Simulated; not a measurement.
# Hf3Li3Pb3, PBE: a self-consistent calculation at fixed positions

Program: an electronic-structure code (development build), plane waves with its own PAW datasets. The cell is a known structure type with other elements put in, at an estimated volume. It was generated, and needn't be a real material.

## Input

Lengths are in Å, energies in eV and positions fractional. Keys for the starting density, mixing and convergence are left out.

```yaml
crystal:
  lattice:
    - [2.373037, 4.110217, 0.0]
    - [-2.373037, 4.110217, 0.0]
    - [0.0, 0.0, 10.573556]
  atoms:
    - { symbol: Hf, position: [0.0, 0.0, 0.3342] }
    - { symbol: Hf, position: [0.0, 0.0, 0.6658] }
    - { symbol: Hf, position: [0.0, 0.0, 0.0] }
    - { symbol: Li, position: [0.6667, 0.6666, 0.208] }
    - { symbol: Li, position: [0.6666, 0.6667, 0.792] }
    - { symbol: Li, position: [0.3333, 0.3334, 0.5] }
    - { symbol: Pb, position: [0.3333, 0.3334, 0.1533] }
    - { symbol: Pb, position: [0.3334, 0.3333, 0.8467] }
    - { symbol: Pb, position: [0.6667, 0.6666, 0.5] }
kpoints:
  mp_grid: { grid: [5, 5, 2], shift: [0.0, 0.0, 0.0] }
magnetization:
  spin_polarized: false
scf:
  occupations: { method: fermi_dirac, width: 0.0188 }
  lower_state_search: "off"
hamiltonian:
  pseudopotentials: { kind: paw }
  xc: pbe
basis:
  ecutwfc: 420
```

## Result

- Free energy: -83496.9406 eV per cell, -9277.4378 eV per atom (its zero depends on the PAW datasets)
- Energy extrapolated to zero smearing: -83496.9361 eV per cell
- Valence electrons: 129
- k-points at the start of the run: 26
- Spin: not polarised

Electrons near each atom are the smooth valence density's integral over a sphere (radii in Å: Hf 1.40, Li 1.40, Pb 1.40). The spheres may overlap, only waves up to 11 Å⁻¹ are summed, and the values aren't ionic charges.

| Atom | Electrons |
|---|---|
| Hf 1 | 23.69 |
| Hf 2 | 23.69 |
| Hf 3 | 23.70 |
| Li 4 | 2.82 |
| Li 5 | 2.82 |
| Li 6 | 2.82 |
| Pb 7 | 12.15 |
| Pb 8 | 12.15 |
| Pb 9 | 12.18 |

Long-wave Fourier components of the smooth valence density, as its integral over the cell times exp(-iG·r), in electrons:

| h k l | d, Å | Re | Im |
|---|---|---|---|
| 0 0 1 | 10.574 | 0.28 | 0.00 |
| 0 0 2 | 5.287 | 2.06 | 0.00 |
| 0 1 0 | 4.110 | 43.4 | -6.55 |
| 1 0 0 | 4.110 | 43.4 | -6.55 |
| 1 1 0 | 4.110 | 43.4 | 6.55 |
| 0 1 1 | 3.831 | -0.32 | -14.4 |
| 0 1 -1 | 3.831 | -0.33 | -14.4 |
| 1 0 1 | 3.831 | -0.33 | -14.5 |
| 1 0 -1 | 3.831 | -0.33 | -14.4 |
| 1 1 1 | 3.831 | -0.33 | 14.4 |
| 1 1 -1 | 3.831 | -0.33 | 14.4 |
| 0 0 3 | 3.525 | 26.1 | 0.00 |
| 0 1 2 | 3.245 | -0.17 | 7.36 |
| 0 1 -2 | 3.245 | -0.17 | 7.35 |

This state isn't known to be the ground state.
